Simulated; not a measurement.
# O8Be6Sr2, a composed functional: a self-consistent calculation at fixed positions

Program: an electronic-structure code (development build), plane waves with its own PAW datasets. The cell is a known structure type with other elements put in, at an estimated volume, with no exact symmetry. It was generated, and needn't be a real material.

## Input

Lengths are in Å, energies in eV and positions fractional. Keys for the starting density, mixing and convergence are left out.

```yaml
crystal:
  lattice:
    - [4.6352826, -0.01724948, 0.02592999]
    - [-2.33257946, 4.11604773, -0.05707049]
    - [0.05038174, -0.0989516, 9.10782822]
  atoms:
    - { symbol: O, position: [0.674461, 0.312435, 0.240871] }
    - { symbol: O, position: [0.346786, 0.688241, 0.749988] }
    - { symbol: Be, position: [0.011209, 0.981297, 0.994016] }
    - { symbol: Be, position: [0.028202, 0.999786, 0.47636] }
    - { symbol: O, position: [0.657901, 0.981731, 0.998895] }
    - { symbol: O, position: [0.390135, 0.334385, 0.489126] }
    - { symbol: O, position: [0.021001, 0.686837, 0.0346] }
    - { symbol: O, position: [0.573174, 0.960689, 0.491317] }
    - { symbol: O, position: [0.329173, 0.348341, 0.000446] }
    - { symbol: O, position: [0.021655, 0.645053, 0.487137] }
    - { symbol: Sr, position: [0.312105, 0.672582, 0.258328] }
    - { symbol: Sr, position: [0.704167, 0.333344, 0.757087] }
    - { symbol: Be, position: [0.342223, 0.65445, 0.579467] }
    - { symbol: Be, position: [0.337674, 0.663582, 0.926166] }
    - { symbol: Be, position: [0.663514, 0.30258, 0.071469] }
    - { symbol: Be, position: [0.659868, 0.335968, 0.419025] }
kpoints:
  mp_grid: { grid: [5, 5, 2], shift: [0.0, 0.0, 0.0] }
magnetization:
  spin_polarized: false
scf:
  occupations: { method: methfessel_paxton, width: 0.1288 }
  lower_state_search: "off"
hamiltonian:
  pseudopotentials: { kind: paw }
  xc:
    exchange: { pbe: { weight: 1.0, kappa: 0.688, mu: 0.1815 } }
    correlation: lda
basis:
  ecutwfc: 420
```

## Result

- Free energy: -12291.0026 eV per cell, -768.1877 eV per atom (its zero depends on the PAW datasets)
- Energy extrapolated to zero smearing: -12291.0026 eV per cell
- Valence electrons: 80
- k-points at the start of the run: 26
- Spin: not polarised

Electrons near each atom are the smooth valence density's integral over a sphere (radii in Å: O 0.95, Be 1.31, Sr 1.40). The spheres may overlap, only waves up to 11 Å⁻¹ are summed, and the values aren't ionic charges.

| Atom | Electrons |
|---|---|
| O 1 | 5.84 |
| O 2 | 5.83 |
| Be 3 | 4.42 |
| Be 4 | 2.82 |
| O 5 | 5.88 |
| O 6 | 5.93 |
| O 7 | 5.87 |
| O 8 | 5.82 |
| O 9 | 5.83 |
| O 10 | 5.85 |
| Sr 11 | 8.14 |
| Sr 12 | 8.03 |
| Be 13 | 4.56 |
| Be 14 | 4.23 |
| Be 15 | 4.11 |
| Be 16 | 5.20 |

Long-wave Fourier components of the smooth valence density, as the integral over the cell of the density times exp(-iG·r), in electrons:

| h k l | d, Å | Re | Im |
|---|---|---|---|
| 0 0 1 | 9.106 | 0.29 | -2.72 |
| 0 0 2 | 4.553 | 12.4 | 1.01 |
| 0 1 0 | 4.107 | -10.9 | 2.25 |
| 1 -1 0 | 4.049 | -17.4 | -0.75 |
| 1 0 0 | 4.024 | -13.7 | -2.27 |
| 0 1 -1 | 3.774 | 0.61 | -0.94 |
| 1 -1 1 | 3.728 | 0.62 | 3.31 |
| 0 1 1 | 3.714 | 1.46 | -0.24 |
| 1 0 -1 | 3.682 | 4.37 | 2.74 |
| 1 0 1 | 3.679 | 2.06 | 0.54 |
| 1 -1 -1 | 3.672 | 4.84 | 1.30 |
| 0 1 -2 | 3.083 | 7.31 | 0.97 |
| 1 -1 2 | 3.057 | 8.68 | -0.94 |
| 0 0 3 | 3.035 | -1.16 | -5.70 |

This state isn't known to be the ground state.
